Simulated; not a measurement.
# AgCrSe2, PBE +U with spin-orbit coupling: a self-consistent calculation at fixed positions

Program: an electronic-structure code (development build), plane waves with its own PAW datasets. The cell is strained, with displaced atoms. It was generated, and needn't be a real material.

## Input

Lengths are in Å, energies in eV and positions fractional. Keys for the starting density, mixing and convergence are left out.

```yaml
crystal:
  lattice:
    - [1.811544, 3.16453, 0.035945]
    - [-1.803153, 3.159686, 0.005715]
    - [-1.748535, 1.097294, 6.786347]
  atoms:
    - { symbol: Ag, position: [0.197774, 0.659018, 0.492326] }
    - { symbol: Cr, position: [0.024653, 0.976245, 0.032556], spin: 3, spin_axis: [0.49678, 0.86782, 0.00986] }
    - { symbol: Se, position: [0.280134, 0.422659, 0.829665] }
    - { symbol: Se, position: [0.739856, 0.536636, 0.197898] }
kpoints:
  mp_grid: { grid: [6, 6, 3], shift: [0.5, 0.0, 0.0] }
magnetization:
  noncollinear: true
  spin_orbit: true
scf:
  occupations: { method: gaussian, width: 0.0711 }
hamiltonian:
  pseudopotentials: { kind: paw_fr }
  xc: pbe
  hubbard:
    projectors: all-electron-ortho-atomic
    sites: [{ species: Cr, l: d, u_eff: 2.88 }]
basis:
  ecutwfc: 420
```

## Result

- Free energy: -21908.1996 eV per cell, -5477.0499 eV per atom (its zero depends on the PAW datasets)
- Energy extrapolated to zero smearing: -21908.1996 eV per cell
- Valence electrons: 65
- k-points at the start of the run: 108
- Spin: spinor wavefunctions
- Total spin moment of the cell: about (1.5, 2.6, 0.0) μB

Electrons near each atom are the smooth valence density's integral over a sphere (radii in Å: Ag 1.40, Cr 1.40, Se 1.40). The spheres may overlap, only waves up to 11 Å⁻¹ are summed, and the values aren't ionic charges. The spin moments are the program's own, under a smooth weight round each atom that overlaps its neighbours', so an atom can show some of a neighbour's spin and they needn't add up to the total.

| Atom | Electrons | Spin moment (x, y, z), μB |
|---|---|---|
| Ag 1 | 18.08 | -0.01, -0.01, 0.00 |
| Cr 2 | 13.63 | 1.40, 2.44, 0.03 |
| Se 3 | 15.35 | -0.03, -0.06, 0.00 |
| Se 4 | 15.35 | 0.01, 0.01, 0.00 |

Eigenvalues of the Hubbard occupation matrices (spin and orbital together):

- Cr 2 3d: 0.08 0.08 0.08 0.28 0.31 0.56 0.57 0.98 0.98 0.98

Long-wave Fourier components of the smooth valence density, as its integral over the cell times exp(-iG·r), in electrons:

| h k l | d, Å | Re | Im |
|---|---|---|---|
| 0 0 1 | 6.793 | 6.90 | -4.40 |
| 0 0 2 | 3.397 | 7.26 | 0.03 |
| 1 1 0 | 3.118 | 12.6 | 9.75 |
| 1 0 0 | 3.115 | 10.9 | -13.5 |
| 0 1 1 | 3.094 | 15.8 | -11.1 |
| 1 1 1 | 3.031 | -19.8 | -11.8 |
| 0 1 0 | 3.003 | -17.8 | 9.40 |
| 1 0 -1 | 2.984 | -15.0 | 12.0 |
| 1 0 1 | 2.700 | 21.1 | 5.16 |
| 1 1 -1 | 2.671 | 16.8 | -4.55 |
| 0 1 2 | 2.660 | 19.1 | 5.99 |
| 1 1 2 | 2.514 | 2.76 | 6.98 |
| 0 1 -1 | 2.494 | 0.11 | -9.37 |
| 1 0 -2 | 2.463 | -1.81 | -9.72 |

This state isn't known to be the ground state.
